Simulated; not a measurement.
# SbMgAg, a composed functional: a self-consistent calculation at fixed positions

Program: an electronic-structure code (development build), plane waves with its own PAW datasets. The cell is a known structure type with other elements put in, then strained and with its atoms displaced. It was generated, and needn't be a real material.

## Input

Lengths are in Å, energies in eV and positions fractional. Keys for the starting density, mixing and convergence are left out.

```yaml
crystal:
  lattice:
    - [-0.010175, 3.126769, 3.159585]
    - [3.201173, 0.00336, 3.146049]
    - [3.184034, 3.096094, 0.020499]
  atoms:
    - { symbol: Sb, position: [0.923918, 0.015278, 0.980615] }
    - { symbol: Mg, position: [0.441141, 0.568137, 0.398647] }
    - { symbol: Ag, position: [0.209822, 0.314402, 0.288894] }
kpoints:
  mp_grid: { grid: [5, 5, 5], shift: [0.0, 0.5, 0.5] }
magnetization:
  spin_polarized: false
scf:
  occupations: { method: fermi_dirac, width: 0.0366 }
  lower_state_search: "off"
hamiltonian:
  pseudopotentials: { kind: paw }
  xc: { exchange: r2scan, correlation: pbe }
basis:
  ecutwfc: 500
```

## Result

- Free energy: -16028.2186 eV per cell, -5342.7395 eV per atom (its zero depends on the PAW datasets)
- Energy extrapolated to zero smearing: -16028.2182 eV per cell
- Valence electrons: 44
- k-points at the start of the run: 63
- Spin: not polarised

Electrons near each atom are the smooth valence density's integral over a sphere (radii in Å: Sb 1.40, Mg 1.40, Ag 1.40). The spheres may overlap, only waves up to 11 Å⁻¹ are summed, and the values aren't ionic charges.

| Atom | Electrons |
|---|---|
| Sb 1 | 13.37 |
| Mg 2 | 9.18 |
| Ag 3 | 18.50 |

Long-wave Fourier components of the smooth valence density, as the integral over the cell of the density times exp(-iG·r), in electrons:

| h k l | d, Å | Re | Im |
|---|---|---|---|
| 1 0 0 | 3.658 | 5.63 | -11.8 |
| 1 1 1 | 3.642 | 8.22 | 13.9 |
| 0 1 0 | 3.636 | -2.27 | -10.9 |
| 0 0 1 | 3.610 | 0.63 | -17.1 |
| 0 1 1 | 3.198 | 5.96 | 9.77 |
| 1 1 0 | 3.142 | 2.85 | 5.03 |
| 1 0 1 | 3.110 | -1.60 | 11.2 |
| 1 2 1 | 2.244 | 18.7 | -3.40 |
| 1 -1 0 | 2.239 | 17.4 | 13.9 |
| 1 0 -1 | 2.239 | 20.6 | 5.25 |
| 2 1 1 | 2.223 | 16.6 | 8.95 |
| 1 1 2 | 2.220 | 15.0 | 3.85 |
| 0 1 -1 | 2.198 | 18.5 | -8.24 |
| 1 -1 -1 | 1.926 | -6.78 | 6.35 |

This state isn't known to be the ground state.
